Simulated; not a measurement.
# SnRb2I6, PBE: a self-consistent calculation at fixed positions

Program: an electronic-structure code (development build), plane waves with its own PAW datasets. The cell is a crystal's, with a point defect. It was generated, and needn't be a real material.

## Input

Lengths are in Å, energies in eV and positions fractional. Keys for the starting density, mixing and convergence are left out.

```yaml
crystal:
  lattice:
    - [0.050758, 5.888468, 5.938891]
    - [5.835181, 0.067416, 5.922233]
    - [5.828416, 5.865046, 0.07418]
  atoms:
    - { symbol: Sn, position: [0.001772, 0.005183, 0.989199] }
    - { symbol: Rb, position: [0.258028, 0.256954, 0.239957] }
    - { symbol: I, position: [0.75601, 0.744988, 0.748211] }
    - { symbol: Rb, position: [0.759796, 0.240471, 0.24847] }
    - { symbol: I, position: [0.242917, 0.753252, 0.248573] }
    - { symbol: I, position: [0.247304, 0.755988, 0.763487] }
    - { symbol: I, position: [0.753428, 0.250014, 0.7572] }
    - { symbol: I, position: [0.239921, 0.268932, 0.74492] }
    - { symbol: I, position: [0.782656, 0.742679, 0.218471] }
kpoints:
  mp_grid: { grid: [3, 3, 3], shift: [0.5, 0.0, 0.5] }
magnetization:
  spin_polarized: false
scf:
  occupations: { method: fermi_dirac }
  lower_state_search: "off"
hamiltonian:
  pseudopotentials: { kind: paw }
  xc: pbe
basis:
  ecutwfc: 420
```

## Result

- Free energy: -57641.0615 eV per cell, -6404.5624 eV per atom (its zero depends on the PAW datasets)
- Energy extrapolated to zero smearing: -57640.9265 eV per cell
- Valence electrons: 134
- k-points at the start of the run: 14
- Spin: not polarised

Electrons near each atom are the smooth valence density's integral over a sphere (radii in Å: Sn 1.40, Rb 1.40, I 1.40). The spheres may overlap, only waves up to 11 Å⁻¹ are summed, and the values aren't ionic charges.

| Atom | Electrons |
|---|---|
| Sn 1 | 12.24 |
| Rb 2 | 7.42 |
| I 3 | 14.97 |
| Rb 4 | 7.47 |
| I 5 | 15.07 |
| I 6 | 15.09 |
| I 7 | 15.09 |
| I 8 | 15.06 |
| I 9 | 15.08 |

Long-wave Fourier components of the smooth valence density, as the integral over the cell of the density times exp(-iG·r), in electrons:

| h k l | d, Å | Re | Im |
|---|---|---|---|
| 1 1 1 | 6.826 | 14.8 | 0.11 |
| 1 0 0 | 6.747 | 18.2 | -0.39 |
| 0 1 0 | 6.722 | 10.2 | 15.6 |
| 0 0 1 | 6.712 | 17.1 | 16.9 |
| 1 1 0 | 5.893 | 11.7 | 3.08 |
| 1 0 1 | 5.842 | 11.4 | 1.07 |
| 0 1 1 | 5.806 | 26.7 | 2.33 |
| 2 1 1 | 4.181 | -3.70 | -0.43 |
| 1 2 1 | 4.156 | 10.2 | 1.36 |
| 1 1 2 | 4.134 | 9.92 | 7.52 |
| 0 1 -1 | 4.117 | -3.91 | 3.08 |
| 1 0 -1 | 4.116 | 11.0 | 2.42 |
| 1 -1 0 | 4.103 | 9.40 | -2.06 |
| 2 2 1 | 3.573 | 11.3 | 12.7 |

This state isn't known to be the ground state.
